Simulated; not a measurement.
# Yb4Ge4Ir2, RPBE +U: a self-consistent calculation at fixed positions

Program: an electronic-structure code (development build), plane waves with its own PAW datasets. The cell is strained, with displaced atoms. It was generated, and needn't be a real material.

## Input

Lengths are in Å, energies in eV and positions fractional. Keys for the starting density, mixing and convergence are left out.

```yaml
crystal:
  lattice:
    - [-0.124144, 4.146425, 0.038053]
    - [5.06682, -2.224003, -0.070099]
    - [-0.562328, 2.009714, -9.375266]
  atoms:
    - { symbol: Yb, position: [0.183731, 0.265722, 0.904357] }
    - { symbol: Yb, position: [0.801464, 0.743559, 0.124886] }
    - { symbol: Ge, position: [0.353513, 0.261919, 0.55478] }
    - { symbol: Ge, position: [0.675175, 0.761801, 0.449985] }
    - { symbol: Ge, position: [0.458312, 0.820751, 0.893249] }
    - { symbol: Ge, position: [0.512332, 0.155791, 0.111819] }
    - { symbol: Ir, position: [0.277494, 0.891558, 0.33497] }
    - { symbol: Ir, position: [0.716022, 0.111929, 0.666048] }
    - { symbol: Yb, position: [0.033606, 0.687502, 0.663686] }
    - { symbol: Yb, position: [0.975805, 0.309261, 0.33726] }
kpoints:
  mp_grid: { grid: [5, 4, 2], shift: [0.5, 0.0, 0.5] }
magnetization:
  spin_polarized: false
scf:
  occupations: { method: methfessel_paxton, width: 0.0386 }
hamiltonian:
  pseudopotentials: { kind: paw }
  xc: rpbe
  hubbard:
    projectors: all-electron-ortho-atomic
    sites: [{ species: Yb, l: f, u_eff: 7.49 }]
basis:
  ecutwfc: 420
```

## Result

- Free energy: -96331.6047 eV per cell, -9633.1605 eV per atom (its zero depends on the PAW datasets)
- Energy extrapolated to zero smearing: -96331.6048 eV per cell
- Valence electrons: 186
- k-points at the start of the run: 20
- Spin: not polarised

Electrons near each atom are the smooth valence density's integral over a sphere (radii in Å: Yb 1.40, Ge 1.40, Ir 1.40). The spheres may overlap, only waves up to 11 Å⁻¹ are summed, and the values aren't ionic charges.

| Atom | Electrons |
|---|---|
| Yb 1 | 22.25 |
| Yb 2 | 22.29 |
| Ge 3 | 13.27 |
| Ge 4 | 13.36 |
| Ge 5 | 13.14 |
| Ge 6 | 13.24 |
| Ir 7 | 16.25 |
| Ir 8 | 16.18 |
| Yb 9 | 22.33 |
| Yb 10 | 22.32 |

Eigenvalues of the Hubbard occupation matrices (for one spin):

- Yb 1 4f: 0.99 0.99 0.99 0.99 0.99 0.99 0.99
- Yb 2 4f: 0.99 0.99 0.99 0.99 0.99 0.99 1.00
- Yb 9 4f: 0.99 0.99 0.99 0.99 0.99 0.99 1.00
- Yb 10 4f: 0.99 0.99 0.99 0.99 0.99 0.99 1.00

Long-wave Fourier components of the smooth valence density, as its integral over the cell times exp(-iG·r), in electrons:

| h k l | d, Å | Re | Im |
|---|---|---|---|
| 0 0 1 | 9.398 | -9.49 | -3.06 |
| 0 1 0 | 4.994 | 15.2 | 0.58 |
| 0 0 2 | 4.699 | -1.32 | -1.87 |
| 0 1 -1 | 4.492 | 1.03 | 1.40 |
| 0 1 1 | 4.332 | 6.97 | -3.92 |
| 1 -1 1 | 3.829 | 14.3 | -1.61 |
| 1 -1 0 | 3.827 | -0.57 | 2.21 |
| 1 0 0 | 3.695 | 12.5 | -1.48 |
| 1 0 1 | 3.651 | 3.76 | -4.17 |
| 0 1 -2 | 3.499 | -21.8 | -4.36 |
| 0 1 2 | 3.350 | 19.5 | -6.06 |
| 1 -1 2 | 3.318 | -17.1 | 2.19 |
| 1 -1 -1 | 3.315 | 18.5 | 6.94 |
| 1 0 -1 | 3.260 | -26.6 | -2.66 |

This state isn't known to be the ground state.
